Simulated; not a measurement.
# Be4Bi2N4, PBE: a self-consistent calculation at fixed positions

Program: an electronic-structure code (development build), plane waves with its own PAW datasets. The cell is a known structure type with other elements put in, then strained and with its atoms displaced. It was generated, and needn't be a real material.

## Input

Lengths are in Å, energies in eV and positions fractional. Keys for the starting density, mixing and convergence are left out.

```yaml
crystal:
  lattice:
    - [-2.838231, 2.733431, 3.392755]
    - [2.652956, -2.903586, 3.381499]
    - [2.889639, 2.954994, -3.519422]
  atoms:
    - { symbol: Be, position: [0.885835, 0.35184, 0.251982] }
    - { symbol: Be, position: [0.408072, 0.151224, 0.519074] }
    - { symbol: Be, position: [0.132548, 0.6324, 0.783679] }
    - { symbol: Be, position: [0.645858, 0.87488, 0.520072] }
    - { symbol: Bi, position: [0.223833, 0.208302, 0.997588] }
    - { symbol: Bi, position: [0.754743, 0.748614, 0.004604] }
    - { symbol: "N", position: [0.347268, 0.822742, 0.188069] }
    - { symbol: "N", position: [0.833044, 0.656823, 0.476098] }
    - { symbol: "N", position: [0.655064, 0.150712, 0.840627] }
    - { symbol: "N", position: [0.138326, 0.339567, 0.486164] }
kpoints:
  mp_grid: { grid: [4, 4, 5], shift: [0.5, 0.0, 0.5] }
magnetization:
  spin_polarized: false
scf:
  occupations: { method: fermi_dirac }
  lower_state_search: "off"
hamiltonian:
  pseudopotentials: { kind: paw }
  xc: pbe
basis:
  ecutwfc: 420
```

## Result

- Free energy: -26698.8306 eV per cell, -2669.8831 eV per atom (its zero depends on the PAW datasets)
- Energy extrapolated to zero smearing: -26698.7868 eV per cell
- Valence electrons: 58
- k-points at the start of the run: 40
- Spin: not polarised

Electrons near each atom are the smooth valence density's integral over a sphere (radii in Å: Be 1.31, Bi 1.40, N 1.02). The spheres may overlap, only waves up to 11 Å⁻¹ are summed, and the values aren't ionic charges.

| Atom | Electrons |
|---|---|
| Be 1 | 4.65 |
| Be 2 | 3.40 |
| Be 3 | 3.58 |
| Be 4 | 3.99 |
| Bi 5 | 12.83 |
| Bi 6 | 12.82 |
| N 7 | 5.02 |
| N 8 | 5.00 |
| N 9 | 5.03 |
| N 10 | 5.10 |

Long-wave Fourier components of the smooth valence density, as its integral over the cell times exp(-iG·r), in electrons:

| h k l | d, Å | Re | Im |
|---|---|---|---|
| 0 1 -1 | 4.454 | 2.36 | -0.73 |
| 1 0 -1 | 4.396 | 0.70 | 0.46 |
| 1 0 0 | 4.254 | 2.08 | 0.80 |
| 0 1 0 | 4.179 | 2.32 | 0.48 |
| 0 0 1 | 3.998 | 13.9 | -1.26 |
| 1 -1 0 | 3.933 | 13.0 | -0.14 |
| 1 1 -1 | 3.381 | 1.14 | -2.51 |
| 1 -1 1 | 2.841 | 9.47 | -1.16 |
| 1 -1 -1 | 2.768 | 8.45 | -0.86 |
| 1 1 -2 | 2.676 | -17.1 | -1.18 |
| 2 0 -1 | 2.570 | -17.7 | -2.04 |
| 0 2 -1 | 2.558 | -16.0 | -5.47 |
| 1 1 0 | 2.497 | -16.1 | -2.80 |
| 0 1 -2 | 2.435 | -6.35 | -0.43 |

This state isn't known to be the ground state.
